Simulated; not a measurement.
# Eu4Pd4Sn4, PBE: a self-consistent calculation at fixed positions

Program: an electronic-structure code (development build), plane waves with its own PAW datasets. The cell is a known structure type with other elements put in, then strained and with its atoms displaced. It was generated, and needn't be a real material.

## Input

Lengths are in Å, energies in eV and positions fractional. Keys for the starting density, mixing and convergence are left out.

```yaml
crystal:
  lattice:
    - [6.544808, -0.056717, 0.02529]
    - [-0.056304, 6.553757, 0.04151]
    - [-2.587679, 0.070141, 7.128982]
  atoms:
    - { symbol: Eu, position: [0.291406, 0.102208, 0.106696] }
    - { symbol: Eu, position: [0.194977, 0.626072, 0.414972] }
    - { symbol: Eu, position: [0.646147, 0.879823, 0.877726] }
    - { symbol: Eu, position: [0.839013, 0.343119, 0.643532] }
    - { symbol: Pd, position: [0.921528, 0.132171, 0.31444] }
    - { symbol: Pd, position: [0.627139, 0.605248, 0.185927] }
    - { symbol: Pd, position: [0.051617, 0.928185, 0.676404] }
    - { symbol: Pd, position: [0.396049, 0.386418, 0.806097] }
    - { symbol: Sn, position: [0.350556, 0.144149, 0.550447] }
    - { symbol: Sn, position: [0.199387, 0.622429, 0.901708] }
    - { symbol: Sn, position: [0.697855, 0.874732, 0.43161] }
    - { symbol: Sn, position: [0.79815, 0.356322, 0.040272] }
kpoints:
  mp_grid: { grid: [3, 3, 3], shift: [0.5, 0.5, 0.5] }
magnetization:
  spin_polarized: false
scf:
  occupations: { method: fermi_dirac }
  lower_state_search: "off"
hamiltonian:
  pseudopotentials: { kind: paw }
  xc: pbe
basis:
  ecutwfc: 420
```

## Result

- Free energy: -87034.3326 eV per cell, -7252.8610 eV per atom (its zero depends on the PAW datasets)
- Energy extrapolated to zero smearing: -87032.5348 eV per cell
- Valence electrons: 196
- k-points at the start of the run: 14
- Spin: not polarised

Electrons near each atom are the smooth valence density's integral over a sphere (radii in Å: Eu 1.40, Pd 1.40, Sn 1.40). The spheres may overlap, only waves up to 11 Å⁻¹ are summed, and the values aren't ionic charges.

| Atom | Electrons |
|---|---|
| Eu 1 | 14.68 |
| Eu 2 | 14.65 |
| Eu 3 | 14.71 |
| Eu 4 | 14.74 |
| Pd 5 | 17.43 |
| Pd 6 | 17.38 |
| Pd 7 | 17.43 |
| Pd 8 | 17.61 |
| Sn 9 | 12.45 |
| Sn 10 | 12.53 |
| Sn 11 | 12.51 |
| Sn 12 | 12.53 |

Long-wave Fourier components of the smooth valence density, as the integral over the cell of the density times exp(-iG·r), in electrons:

| h k l | d, Å | Re | Im |
|---|---|---|---|
| 0 0 1 | 7.138 | -2.33 | 7.98 |
| 0 1 0 | 6.553 | 4.33 | -8.23 |
| 1 0 0 | 6.160 | 1.88 | 2.23 |
| 1 0 -1 | 5.714 | -37.7 | 3.08 |
| 0 1 1 | 4.859 | -14.7 | -2.07 |
| 0 1 -1 | 4.796 | -21.1 | 1.62 |
| 1 -1 0 | 4.515 | 13.4 | 7.40 |
| 1 1 0 | 4.462 | 11.7 | -4.02 |
| 1 -1 -1 | 4.353 | -8.96 | -1.41 |
| 1 1 -1 | 4.262 | 23.4 | -13.7 |
| 1 0 1 | 4.038 | -4.79 | 1.62 |
| 1 0 -2 | 3.672 | -9.54 | -1.38 |
| 0 0 2 | 3.569 | -5.72 | 3.18 |
| 1 -1 1 | 3.438 | 12.6 | -7.50 |

This state isn't known to be the ground state. Spin polarisation was switched off, and a magnetic state may lie much lower.
